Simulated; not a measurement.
# Au2Ag2Te4, PBEsol: a self-consistent calculation at fixed positions

Program: an electronic-structure code (development build), plane waves with its own PAW datasets. The cell is strained, with displaced atoms. It was generated, and needn't be a real material.

## Input

Lengths are in Å, energies in eV and positions fractional. Keys for the starting density, mixing and convergence are left out.

```yaml
crystal:
  lattice:
    - [5.29088, 0.13063, 0.061443]
    - [0.112657, 4.242674, 0.115802]
    - [0.094537, 0.195022, 7.402407]
  atoms:
    - { symbol: Au, position: [0.962108, 0.004396, 0.009567] }
    - { symbol: Au, position: [0.988357, 0.982698, 0.497871] }
    - { symbol: Ag, position: [0.484074, 0.504324, 0.002346] }
    - { symbol: Ag, position: [0.516204, 0.461911, 0.511426] }
    - { symbol: Te, position: [0.625447, 0.992969, 0.25618] }
    - { symbol: Te, position: [0.39404, 0.996114, 0.752215] }
    - { symbol: Te, position: [0.125515, 0.487023, 0.256668] }
    - { symbol: Te, position: [0.906785, 0.472647, 0.734975] }
kpoints:
  mp_grid: { grid: [4, 4, 3], shift: [0.0, 0.5, 0.5] }
magnetization:
  spin_polarized: false
scf:
  occupations: { method: fermi_dirac }
  lower_state_search: "off"
hamiltonian:
  pseudopotentials: { kind: paw }
  xc: pbesol
basis:
  ecutwfc: 420
```

## Result

- Free energy: -68662.2281 eV per cell, -8582.7785 eV per atom (its zero depends on the PAW datasets)
- Energy extrapolated to zero smearing: -68662.1598 eV per cell
- Valence electrons: 140
- k-points at the start of the run: 24
- Spin: not polarised

Electrons near each atom are the smooth valence density's integral over a sphere (radii in Å: Au 1.40, Ag 1.40, Te 1.40). The spheres may overlap, only waves up to 11 Å⁻¹ are summed, and the values aren't ionic charges.

| Atom | Electrons |
|---|---|
| Au 1 | 17.96 |
| Au 2 | 17.99 |
| Ag 3 | 18.16 |
| Ag 4 | 18.21 |
| Te 5 | 14.24 |
| Te 6 | 14.14 |
| Te 7 | 14.16 |
| Te 8 | 14.17 |

Long-wave Fourier components of the smooth valence density, as its integral over the cell times exp(-iG·r), in electrons:

| h k l | d, Å | Re | Im |
|---|---|---|---|
| 0 0 1 | 7.393 | -2.29 | -0.31 |
| 1 0 0 | 5.285 | -0.48 | 4.12 |
| 1 0 1 | 4.345 | -0.65 | -2.82 |
| 1 0 -1 | 4.255 | -2.40 | 0.04 |
| 0 1 0 | 4.234 | -0.57 | -4.19 |
| 0 1 1 | 3.761 | 2.27 | 0.52 |
| 0 0 2 | 3.696 | 12.2 | -3.74 |
| 0 1 -1 | 3.594 | -0.61 | 3.67 |
| 1 1 0 | 3.389 | 21.6 | 7.93 |
| 1 -1 0 | 3.226 | 19.9 | 5.08 |
| 1 1 1 | 3.148 | 27.0 | -0.63 |
| 1 0 2 | 3.061 | -0.57 | 3.86 |
| 1 1 -1 | 3.017 | -23.8 | -0.30 |
| 1 0 -2 | 2.998 | -3.88 | 4.83 |

This state isn't known to be the ground state.
